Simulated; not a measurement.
# AgNMn3Y2F2Pb2, r2SCAN +U: a self-consistent calculation at fixed positions

Program: an electronic-structure code (development build), plane waves with its own PAW datasets. The cell is a stack of two films. It was generated, and needn't be a real material.

## Input

Lengths are in Å, energies in eV and positions fractional. Keys for the starting density, mixing and convergence are left out.

```yaml
crystal:
  lattice:
    - [4.047642, -0.023888, 0.024716]
    - [-0.023888, 3.944255, -0.047034]
    - [0.067162, -0.127807, 10.889256]
  atoms:
    - { symbol: Ag, position: [0.522743, 0.174062, 0.275027], spin: 0.0 }
    - { symbol: "N", position: [0.021042, 0.685496, 0.103696], spin: 0.0 }
    - { symbol: Mn, position: [0.480658, 0.697238, 0.097648], spin: 4.5 }
    - { symbol: Mn, position: [0.99652, 0.155171, 0.090413], spin: 4.5 }
    - { symbol: Mn, position: [0.015217, 0.648369, 0.271874], spin: 4.5 }
    - { symbol: "Y", position: [0.918537, 0.299819, 0.795432], spin: 0.0 }
    - { symbol: "Y", position: [0.414062, 0.772998, 0.575594], spin: 0.0 }
    - { symbol: F, position: [0.905173, 0.762974, 0.696173], spin: 0.0 }
    - { symbol: F, position: [0.365876, 0.301776, 0.667607], spin: 0.0 }
    - { symbol: Pb, position: [0.911937, 0.280972, 0.459978], spin: 0.0 }
    - { symbol: Pb, position: [0.386403, 0.797923, 0.906936], spin: 0.0 }
kpoints:
  mp_grid: { grid: [5, 5, 2], shift: [0.0, 0.5, 0.0] }
magnetization:
  spin_polarized: true
scf:
  occupations: { method: fermi_dirac }
hamiltonian:
  pseudopotentials: { kind: paw }
  xc: r2scan
  hubbard:
    projectors: all-electron-ortho-atomic
    sites: [{ species: Mn, l: d, u_eff: 3.4 }]
basis:
  ecutwfc: 500
```

## Result

- Free energy: -52880.1412 eV per cell, -4807.2856 eV per atom (its zero depends on the PAW datasets)
- Energy extrapolated to zero smearing: -52880.0786 eV per cell
- Valence electrons: 133
- k-points at the start of the run: 26
- Spin: collinear
- Total spin moment of the cell: about 2.9 μB

Electrons near each atom are the smooth valence density's integral over a sphere (radii in Å: Ag 1.40, N 1.02, Mn 1.40, Y 1.40, F 0.96, Pb 1.40). The spheres may overlap, only waves up to 11 Å⁻¹ are summed, and the values aren't ionic charges. The spin moments are the program's own, from other spheres that don't overlap.

| Atom | Electrons | Spin moment, μB |
|---|---|---|
| Ag 1 | 18.34 | 0.01 |
| N 2 | 5.23 | -0.08 |
| Mn 3 | 15.16 | 3.25 |
| Mn 4 | 14.64 | -3.51 |
| Mn 5 | 14.66 | 3.45 |
| Y 6 | 9.00 | -0.03 |
| Y 7 | 8.96 | -0.05 |
| F 8 | 6.83 | -0.02 |
| F 9 | 6.83 | -0.02 |
| Pb 10 | 12.47 | -0.07 |
| Pb 11 | 12.65 | -0.03 |

Long-wave Fourier components of the smooth valence density, as its integral over the cell times exp(-iG·r), in electrons:

| h k l | d, Å | Re | Im |
|---|---|---|---|
| 0 0 1 | 10.886 | 9.42 | -20.7 |
| 0 0 2 | 5.443 | -13.3 | -15.7 |
| 1 0 0 | 4.047 | 3.16 | -3.33 |
| 0 1 0 | 3.943 | -0.59 | 1.83 |
| 1 0 1 | 3.809 | 1.21 | -7.31 |
| 1 0 -1 | 3.779 | -6.23 | -5.46 |
| 0 1 -1 | 3.736 | 9.43 | 14.8 |
| 0 1 1 | 3.680 | -0.39 | 13.1 |
| 0 0 3 | 3.629 | 1.73 | -1.11 |
| 1 0 2 | 3.267 | -5.42 | -3.67 |
| 0 1 -2 | 3.230 | -5.59 | 5.21 |
| 1 0 -2 | 3.229 | 3.45 | -4.19 |
| 0 1 2 | 3.158 | 12.4 | 5.94 |
| 1 -1 0 | 2.841 | -17.2 | 7.90 |

This state isn't known to be the ground state.
